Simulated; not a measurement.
# YbS2Na, r2SCANh: a self-consistent calculation at fixed positions

Program: an electronic-structure code (development build), plane waves with its own PAW datasets. The cell is a known structure type with other elements put in, at an estimated volume. It was generated, and needn't be a real material.

## Input

Lengths are in Å, energies in eV and positions fractional. Keys for the starting density, mixing and convergence are left out.

```yaml
crystal:
  lattice:
    - [3.923229, 0.0, 0.0]
    - [-1.961615, 3.397617, 0.0]
    - [-1.961615, 1.132536, 6.601463]
  atoms:
    - { symbol: Yb, position: [0.0, 0.0, 0.0] }
    - { symbol: S, position: [0.25731, 0.74269, 0.77193] }
    - { symbol: S, position: [0.74269, 0.25731, 0.22807] }
    - { symbol: Na, position: [0.5, 0.5, 0.5] }
kpoints:
  mp_grid: { grid: [3, 3, 2], shift: [0, 0, 0] }
magnetization:
  spin_polarized: false
scf:
  occupations: { method: methfessel_paxton, width: 0.0112 }
hamiltonian:
  pseudopotentials: { kind: paw }
  xc: r2scanh
basis:
  ecutwfc: 500
```

## Result

The hybrid ran on the mesh above. Its free energy and density were then corrected to a 5×5×3 mesh, by adding the change that an r2SCAN run showed between the two meshes.

- Free energy: -17110.5637 eV per cell, -4277.6409 eV per atom (its zero depends on the PAW datasets)
- Valence electrons: 45
- k-points at the start of the run: 8
- Spin: not polarised

Electrons near each atom are the smooth valence density's integral over a sphere (radii in Å: Yb 1.40, S 1.32, Na 1.40). The spheres may overlap, only waves up to 11 Å⁻¹ are summed, and the values aren't ionic charges.

| Atom | Electrons |
|---|---|
| Yb 1 | 22.01 |
| S 2 | 5.39 |
| S 3 | 5.39 |
| Na 4 | 8.26 |

Long-wave Fourier components of the smooth valence density, as the integral over the cell of the density times exp(-iG·r), in electrons:

| h k l | d, Å | Re | Im |
|---|---|---|---|
| 0 0 1 | 6.601 | 14.9 | 0.00 |
| 0 1 0 | 3.349 | 10.1 | 0.00 |
| 1 0 0 | 3.349 | 10.1 | 0.00 |
| 1 -1 -1 | 3.349 | 10.1 | 0.00 |
| 0 0 2 | 3.301 | 18.2 | 0.00 |
| 0 1 1 | 3.214 | 17.9 | 0.00 |
| 1 0 -1 | 3.214 | 17.9 | 0.00 |
| 1 -1 0 | 3.214 | 17.9 | 0.00 |
| 0 1 -1 | 2.801 | 26.8 | 0.00 |
| 1 0 1 | 2.801 | 26.8 | 0.00 |
| 1 -1 -2 | 2.801 | 26.8 | 0.00 |
| 0 1 2 | 2.579 | 7.71 | 0.00 |
| 1 0 -2 | 2.579 | 7.71 | 0.00 |
| 1 -1 1 | 2.579 | 7.70 | 0.00 |

This state isn't known to be the ground state.
